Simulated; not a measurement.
# Tm2Mg2, PBE: a self-consistent calculation at fixed positions

Program: an electronic-structure code (development build), plane waves with its own PAW datasets. The cell matches entry 1522292 of the Crystallography Open Database, at 0.989 times its volume per atom.

## Input

Lengths are in Å, energies in eV and positions fractional. Keys for the starting density, mixing and convergence are left out.

```yaml
crystal:
  lattice:
    - [3.69340665, 3.69340665, 0.0]
    - [3.69340665, -3.69340665, 0.0]
    - [0.0, 0.0, 3.69340665]
  atoms:
    - { symbol: Tm, position: [0.0, 0.5, 0.5], spin: 2.0 }
    - { symbol: Tm, position: [0.5, 0.0, 0.5], spin: 2.0 }
    - { symbol: Mg, position: [0.0, 0.0, 0.0], spin: 0.0 }
    - { symbol: Mg, position: [0.5, 0.5, 0.0], spin: 0.0 }
kpoints:
  mp_grid: { grid: [4, 4, 5], shift: [0.0, 0.0, 0.0] }
magnetization:
  spin_polarized: true
scf:
  occupations: { method: gaussian, width: 0.0109 }
hamiltonian:
  pseudopotentials: { kind: paw }
  xc: pbe
basis:
  ecutwfc: 420
```

## Result

- Free energy: -29670.8868 eV per cell, -7417.7217 eV per atom (its zero depends on the PAW datasets)
- Energy extrapolated to zero smearing: -29670.8864 eV per cell
- Valence electrons: 66
- k-points at the start of the run: 42 (the crystal's symmetry wasn't imposed)
- Spin: collinear
- Total spin moment of the cell: about 2.4 μB

Electrons near each atom are the smooth valence density's integral over a sphere (radii in Å: Tm 1.40, Mg 1.40). The spheres may overlap, only waves up to 11 Å⁻¹ are summed, and the values aren't ionic charges. The spin moments are the program's own, from other spheres that don't overlap.

| Atom | Electrons | Spin moment, μB |
|---|---|---|
| Tm 1 | 20.86 | 1.27 |
| Tm 2 | 20.86 | 1.29 |
| Mg 3 | 8.99 | -0.03 |
| Mg 4 | 8.99 | -0.03 |

Long-wave Fourier components of the smooth valence density, as its integral over the cell times exp(-iG·r), in electrons:

| h k l | d, Å | Re | Im |
|---|---|---|---|
| 0 0 1 | 3.693 | -19.4 | 0.00 |
| 1 1 0 | 3.693 | -19.4 | 0.00 |
| 1 -1 0 | 3.693 | -19.4 | 0.00 |
| 0 2 0 | 2.612 | 42.1 | 0.00 |
| 1 1 1 | 2.612 | 42.1 | 0.00 |
| 1 1 -1 | 2.612 | 42.1 | 0.00 |
| 1 -1 1 | 2.612 | 42.1 | 0.00 |
| 1 -1 -1 | 2.612 | 42.1 | 0.00 |
| 2 0 0 | 2.612 | 42.1 | 0.00 |
| 0 2 1 | 2.132 | -13.0 | 0.00 |
| 0 2 -1 | 2.132 | -13.0 | 0.00 |
| 2 0 1 | 2.132 | -13.0 | 0.00 |
| 2 0 -1 | 2.132 | -13.0 | 0.00 |
| 0 0 2 | 1.847 | 32.4 | 0.00 |

This state isn't known to be the ground state. An open f shell has many self-consistent states, and a run often ends in a higher one.
